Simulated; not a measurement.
# Si2O6Ba2Na2, PBEsol: a self-consistent calculation at fixed positions

Program: an electronic-structure code (development build), plane waves with its own PAW datasets. The cell is a known structure type with other elements put in, at an estimated volume. It was generated, and needn't be a real material.

## Input

Lengths are in Å, energies in eV and positions fractional. Keys for the starting density, mixing and convergence are left out.

```yaml
crystal:
  lattice:
    - [4.898067, 2.848881, 0.0]
    - [4.898067, -2.848881, 0.0]
    - [0.983968, 0.0, -6.247805]
  atoms:
    - { symbol: Si, position: [0.8321, 0.8321, 0.7574] }
    - { symbol: Si, position: [0.1679, 0.1679, 0.2426] }
    - { symbol: O, position: [0.7022, 0.7022, 0.6795] }
    - { symbol: O, position: [0.2978, 0.2978, 0.3205] }
    - { symbol: Ba, position: [0.16655, 0.16655, 0.75665] }
    - { symbol: Ba, position: [0.83345, 0.83345, 0.24335] }
    - { symbol: O, position: [0.6854, 0.1102, 0.7904] }
    - { symbol: O, position: [0.8898, 0.3146, 0.2096] }
    - { symbol: O, position: [0.3146, 0.8898, 0.2096] }
    - { symbol: O, position: [0.1102, 0.6854, 0.7904] }
    - { symbol: Na, position: [0.5, 0.5, 0.0] }
    - { symbol: Na, position: [0.5, 0.5, 0.5] }
kpoints:
  mp_grid: { grid: [4, 4, 3], shift: [0.0, 0.0, 0.0] }
magnetization:
  spin_polarized: false
scf:
  occupations: { method: fermi_dirac }
  lower_state_search: "off"
hamiltonian:
  pseudopotentials: { kind: paw }
  xc: pbesol
basis:
  ecutwfc: 420
```

## Result

- Free energy: -19289.9550 eV per cell, -1607.4963 eV per atom (its zero depends on the PAW datasets)
- Energy extrapolated to zero smearing: -19289.9085 eV per cell
- Valence electrons: 82
- k-points at the start of the run: 17
- Spin: not polarised

Electrons near each atom are the smooth valence density's integral over a sphere (radii in Å: Si 1.40, O 0.95, Ba 1.40, Na 1.40). The spheres may overlap, only waves up to 11 Å⁻¹ are summed, and the values aren't ionic charges.

| Atom | Electrons |
|---|---|
| Si 1 | 9.88 |
| Si 2 | 9.88 |
| O 3 | 5.94 |
| O 4 | 5.94 |
| Ba 5 | 7.43 |
| Ba 6 | 7.43 |
| O 7 | 5.97 |
| O 8 | 5.97 |
| O 9 | 5.97 |
| O 10 | 5.97 |
| Na 11 | 8.37 |
| Na 12 | 8.32 |

Long-wave Fourier components of the smooth valence density, as its integral over the cell times exp(-iG·r), in electrons:

| h k l | d, Å | Re | Im |
|---|---|---|---|
| 0 0 1 | 6.248 | 1.71 | 0.00 |
| 0 1 0 | 4.910 | -5.88 | 0.00 |
| 1 0 0 | 4.910 | -5.88 | 0.00 |
| 1 1 0 | 4.838 | 4.00 | 0.00 |
| 1 1 1 | 4.151 | -3.45 | 0.00 |
| 0 1 1 | 4.018 | -3.46 | 0.00 |
| 1 0 1 | 4.018 | -3.46 | 0.00 |
| 0 1 -1 | 3.720 | 8.42 | 0.00 |
| 1 0 -1 | 3.720 | 8.42 | 0.00 |
| 1 1 -1 | 3.566 | 12.6 | 0.00 |
| 0 0 2 | 3.124 | -18.2 | 0.00 |
| 1 -1 0 | 2.849 | 14.2 | 0.00 |
| 1 1 2 | 2.833 | 5.30 | 0.00 |
| 1 2 0 | 2.807 | -15.2 | 0.00 |

This state isn't known to be the ground state.
